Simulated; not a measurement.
# Co4Cl8, r2SCAN: a self-consistent calculation at fixed positions

Program: an electronic-structure code (development build), plane waves with its own PAW datasets. The cell is a slab in vacuum. It was generated, and needn't be a real material.

## Input

Lengths are in Å, energies in eV and positions fractional. Keys for the starting density, mixing and convergence are left out.

```yaml
crystal:
  lattice:
    - [3.766726, 0.0, 0.0]
    - [-1.808655, -5.719606, 0.0]
    - [0.0, 0.0, 27.58895747]
  atoms:
    - { symbol: Co, position: [0.630532, 0.052921, 0.36603982] }
    - { symbol: Co, position: [0.12457, 0.152231, 0.48280719] }
    - { symbol: Co, position: [0.725301, 0.306091, 0.58657011] }
    - { symbol: Co, position: [0.2363, 0.369143, 0.69190572] }
    - { symbol: Cl, position: [0.226396, 0.276985, 0.32679942] }
    - { symbol: Cl, position: [0.791038, 0.372745, 0.43447207] }
    - { symbol: Cl, position: [0.270182, 0.465864, 0.54272198] }
    - { symbol: Cl, position: [0.82722, 0.582458, 0.64967905] }
    - { symbol: Cl, position: [0.46415, 0.772287, 0.30809428] }
    - { symbol: Cl, position: [0.033769, 0.872052, 0.41127194] }
    - { symbol: Cl, position: [0.562874, 0.997907, 0.51983688] }
    - { symbol: Cl, position: [0.119019, 0.107391, 0.63075884] }
kpoints:
  mp_grid: { grid: [5, 3, 1], shift: [0.5, 0.0, 0.0] }
magnetization:
  spin_polarized: false
scf:
  occupations: { method: cold, width: 0.0112 }
  lower_state_search: "off"
hamiltonian:
  pseudopotentials: { kind: paw }
  xc: r2scan
efield:
  axis: 3
  dipole_correction: true
basis:
  ecutwfc: 500
```

## Result

- Free energy: -29195.4829 eV per cell, -2432.9569 eV per atom (its zero depends on the PAW datasets)
- Energy extrapolated to zero smearing: -29195.4827 eV per cell
- Valence electrons: 124
- k-points at the start of the run: 8
- Spin: not polarised

Electrons near each atom are the smooth valence density's integral over a sphere (radii in Å: Co 1.39, Cl 1.28). The spheres may overlap, only waves up to 11 Å⁻¹ are summed, and the values aren't ionic charges.

| Atom | Electrons |
|---|---|
| Co 1 | 16.14 |
| Co 2 | 16.27 |
| Co 3 | 16.28 |
| Co 4 | 16.10 |
| Cl 5 | 6.07 |
| Cl 6 | 6.15 |
| Cl 7 | 6.24 |
| Cl 8 | 6.21 |
| Cl 9 | 6.11 |
| Cl 10 | 6.16 |
| Cl 11 | 6.26 |
| Cl 12 | 6.24 |

Long-wave Fourier components of the smooth valence density, as its integral over the cell times exp(-iG·r), in electrons:

| h k l | d, Å | Re | Im |
|---|---|---|---|
| 0 0 1 | 27.589 | -89.0 | 4.38 |
| 0 0 2 | 13.794 | 18.2 | -3.04 |
| 0 0 3 | 9.196 | 24.9 | -1.31 |
| 0 0 4 | 6.897 | -16.8 | 1.12 |
| 0 1 0 | 5.720 | 6.99 | -45.0 |
| 0 1 1 | 5.601 | 4.41 | 8.67 |
| 0 1 -1 | 5.601 | -24.4 | 60.7 |
| 0 0 5 | 5.518 | -10.6 | 4.86 |
| 0 1 2 | 5.283 | -0.85 | 16.1 |
| 0 1 -2 | 5.283 | 26.7 | -42.9 |
| 0 1 3 | 4.857 | -4.45 | -12.9 |
| 0 1 -3 | 4.857 | -9.85 | 10.7 |
| 0 0 6 | 4.598 | 18.5 | -7.91 |
| 0 1 4 | 4.403 | -0.94 | -4.61 |

This state isn't known to be the ground state.
